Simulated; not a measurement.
# Te2, RPBE: a self-consistent calculation at fixed positions

Program: an electronic-structure code (development build), plane waves with its own PAW datasets. The system is an isolated atom, molecule or cluster in a periodic box.

## Input

Lengths are in Å, energies in eV and positions fractional. Keys for the starting density, mixing and convergence are left out.

```yaml
crystal:
  lattice:
    - [12.981908, 0.0, 0.0]
    - [0.0, 8.582806, 0.0]
    - [0.0, 0.0, 14.021332]
  atoms:
    - { symbol: Te, position: [0.823149, 0.439975, 0.550423] }
    - { symbol: Te, position: [0.982258, 0.434521, 0.332264] }
kpoints:
  mp_grid: { grid: [1, 1, 1], shift: [0.0, 0.0, 0.0] }
magnetization:
  spin_polarized: false
scf:
  occupations: { method: gaussian, width: 0.0339 }
  lower_state_search: "off"
hamiltonian:
  pseudopotentials: { kind: paw }
  xc: rpbe
basis:
  ecutwfc: 420
```

## Result

- Free energy: -13973.9221 eV per cell, -6986.9610 eV per atom (its zero depends on the PAW datasets)
- Energy extrapolated to zero smearing: -13973.9030 eV per cell
- Valence electrons: 32
- k-points at the start of the run: 1
- Spin: not polarised

Electrons near each atom are the smooth valence density's integral over a sphere (radii in Å: Te 1.40). The spheres may overlap, only waves up to 11 Å⁻¹ are summed, and the values aren't ionic charges.

| Atom | Electrons |
|---|---|
| Te 1 | 13.77 |
| Te 2 | 13.77 |

Long-wave Fourier components of the smooth valence density, as its integral over the cell times exp(-iG·r), in electrons:

| h k l | d, Å | Re | Im |
|---|---|---|---|
| 0 0 1 | 14.021 | -22.5 | -8.67 |
| 1 0 0 | 12.982 | 22.2 | 15.6 |
| 1 0 1 | 9.526 | -16.4 | -24.4 |
| 1 0 -1 | 9.526 | -11.1 | -2.74 |
| 0 1 0 | 8.583 | -27.2 | -11.3 |
| 0 1 1 | 7.320 | 15.8 | 15.1 |
| 0 1 -1 | 7.320 | 22.5 | 0.58 |
| 1 1 0 | 7.160 | -13.5 | -21.3 |
| 1 -1 0 | 7.160 | -24.2 | -5.33 |
| 0 0 2 | 7.011 | 4.28 | 3.89 |
| 2 0 0 | 6.491 | 5.16 | 14.2 |
| 1 1 1 | 6.376 | 5.29 | 26.5 |
| 1 1 -1 | 6.376 | 8.82 | 6.52 |
| 1 -1 1 | 6.376 | 22.7 | 15.1 |

This state isn't known to be the ground state.
